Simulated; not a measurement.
# Br2Te2Be, a composed functional: a self-consistent calculation at fixed positions

Program: an electronic-structure code (development build), plane waves with its own PAW datasets. The cell is a known structure type with other elements put in, then strained and with its atoms displaced. It was generated, and needn't be a real material.

## Input

Lengths are in Å, energies in eV and positions fractional. Keys for the starting density, mixing and convergence are left out.

```yaml
crystal:
  lattice:
    - [-0.114325, -2.210962, 3.640798]
    - [1.086923, -2.169361, -3.759221]
    - [10.002873, -0.233719, -0.456769]
  atoms:
    - { symbol: Br, position: [0.588133, 0.189844, 0.188427] }
    - { symbol: Br, position: [0.443821, 0.858941, 0.814483] }
    - { symbol: Te, position: [0.255718, 0.400387, 0.385265] }
    - { symbol: Te, position: [0.747737, 0.543445, 0.646703] }
    - { symbol: Be, position: [0.002411, 0.026043, 0.983253] }
kpoints:
  mp_grid: { grid: [3, 3, 1], shift: [0, 0, 0] }
magnetization:
  spin_polarized: false
scf:
  occupations: { method: fermi_dirac, width: 0.0564 }
hamiltonian:
  pseudopotentials: { kind: paw }
  xc:
    exchange: pbe
    correlation: pbe
    exx: [{ coeff: 0.253, omega: 0.956 }, { coeff: 0.076 }]
basis:
  ecutwfc: 420
```

## Result

The hybrid ran on the mesh above. Its free energy and density were then corrected to a 5×5×2 mesh, by adding the change that a PBE run showed between the two meshes.

- Free energy: -19626.2694 eV per cell, -3925.2539 eV per atom (its zero depends on the PAW datasets)
- Valence electrons: 48
- k-points at the start of the run: 5
- Spin: not polarised

Electrons near each atom are the smooth valence density's integral over a sphere (radii in Å: Br 1.40, Te 1.40, Be 1.31). The spheres may overlap, only waves up to 11 Å⁻¹ are summed, and the values aren't ionic charges.

| Atom | Electrons |
|---|---|
| Br 1 | 5.94 |
| Br 2 | 6.01 |
| Te 3 | 13.78 |
| Te 4 | 13.85 |
| Be 5 | 0.95 |

Long-wave Fourier components of the smooth valence density, as its integral over the cell times exp(-iG·r), in electrons:

| h k l | d, Å | Re | Im |
|---|---|---|---|
| 0 0 1 | 9.530 | -13.7 | 2.12 |
| 0 0 2 | 4.765 | -7.52 | 0.62 |
| 0 1 1 | 3.925 | 2.51 | 1.17 |
| 0 1 0 | 3.757 | -15.0 | -4.22 |
| 1 0 0 | 3.736 | -6.88 | 0.71 |
| 1 -1 -1 | 3.676 | -18.7 | 1.89 |
| 1 -1 0 | 3.669 | 3.95 | -2.10 |
| 1 0 1 | 3.603 | -14.2 | 1.75 |
| 0 1 2 | 3.514 | 4.09 | 0.95 |
| 1 0 -1 | 3.365 | 10.5 | 1.76 |
| 1 -1 -2 | 3.232 | 23.5 | 0.63 |
| 1 -1 1 | 3.217 | 1.50 | -1.98 |
| 0 1 -1 | 3.181 | 24.0 | 3.99 |
| 0 0 3 | 3.177 | 9.09 | -4.24 |

This state isn't known to be the ground state.
